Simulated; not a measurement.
# Ru2Mn6N2, PBE +U: a self-consistent calculation at fixed positions

Program: an electronic-structure code (development build), plane waves with its own PAW datasets. The cell is a known structure type with other elements put in, at an estimated volume. It was generated, and needn't be a real material.

## Input

Lengths are in Å, energies in eV and positions fractional. Keys for the starting density, mixing and convergence are left out.

```yaml
crystal:
  lattice:
    - [7.8806687, 0.0, 0.0]
    - [0.0, 3.94033435, 0.0]
    - [0.0, 0.0, 3.94033435]
  atoms:
    - { symbol: Ru, position: [0.0, 0.0, 0.0], spin: 2.0 }
    - { symbol: Ru, position: [0.5, 0.0, 0.0], spin: 2.0 }
    - { symbol: Mn, position: [0.0, 0.5, 0.5], spin: 4.5 }
    - { symbol: Mn, position: [0.5, 0.5, 0.5], spin: 4.5 }
    - { symbol: Mn, position: [0.25, 0.0, 0.5], spin: 4.5 }
    - { symbol: Mn, position: [0.75, 0.0, 0.5], spin: 4.5 }
    - { symbol: Mn, position: [0.25, 0.5, 0.0], spin: 4.5 }
    - { symbol: Mn, position: [0.75, 0.5, 0.0], spin: 4.5 }
    - { symbol: "N", position: [0.25, 0.5, 0.5] }
    - { symbol: "N", position: [0.75, 0.5, 0.5] }
kpoints:
  mp_grid: { grid: [3, 5, 5], shift: [0.0, 0.5, 0.5] }
magnetization:
  spin_polarized: true
  magnetic_field: -3.21
scf:
  occupations: { method: fermi_dirac }
hamiltonian:
  pseudopotentials: { kind: paw }
  xc: pbe
  hubbard:
    projectors: all-electron-ortho-atomic
    sites: [{ species: Ru, l: d, u_eff: 2.27 }]
basis:
  ecutwfc: 420
```

## Result

- Free energy: -35915.4917 eV per cell, -3591.5492 eV per atom (its zero depends on the PAW datasets)
- Energy extrapolated to zero smearing: -35915.3677 eV per cell
- Valence electrons: 132
- k-points at the start of the run: 38 (the crystal's symmetry wasn't imposed)
- Spin: collinear
- Total spin moment of the cell: about 0.0 μB

Electrons near each atom are the smooth valence density's integral over a sphere (radii in Å: Ru 1.40, Mn 1.40, N 1.02). The spheres may overlap, only waves up to 11 Å⁻¹ are summed, and the values aren't ionic charges. The spin moments are the program's own, from other spheres that don't overlap.

| Atom | Electrons | Spin moment, μB |
|---|---|---|
| Ru 1 | 15.09 | 0.53 |
| Ru 2 | 15.09 | -0.54 |
| Mn 3 | 14.83 | 2.45 |
| Mn 4 | 14.83 | -2.45 |
| Mn 5 | 14.83 | 2.58 |
| Mn 6 | 14.83 | -2.58 |
| Mn 7 | 14.83 | -2.58 |
| Mn 8 | 14.83 | 2.58 |
| N 9 | 5.15 | 0.00 |
| N 10 | 5.15 | 0.00 |

Long-wave Fourier components of the smooth valence density, as its integral over the cell times exp(-iG·r), in electrons:

| h k l | d, Å | Re | Im |
|---|---|---|---|
| 0 0 1 | 3.940 | -7.89 | 0.00 |
| 0 1 0 | 3.940 | -7.89 | 0.00 |
| 2 0 0 | 3.940 | -7.90 | 0.00 |
| 0 1 1 | 2.786 | 4.45 | 0.00 |
| 0 1 -1 | 2.786 | 4.45 | 0.00 |
| 2 0 1 | 2.786 | 4.47 | 0.01 |
| 2 0 -1 | 2.786 | 4.47 | 0.01 |
| 2 1 0 | 2.786 | 4.47 | -0.01 |
| 2 -1 0 | 2.786 | 4.47 | -0.01 |
| 2 1 1 | 2.275 | 59.5 | 0.00 |
| 2 1 -1 | 2.275 | 59.5 | 0.00 |
| 2 -1 1 | 2.275 | 59.5 | 0.00 |
| 2 -1 -1 | 2.275 | 59.5 | 0.00 |
| 0 0 2 | 1.970 | 59.5 | 0.00 |

This state isn't known to be the ground state.
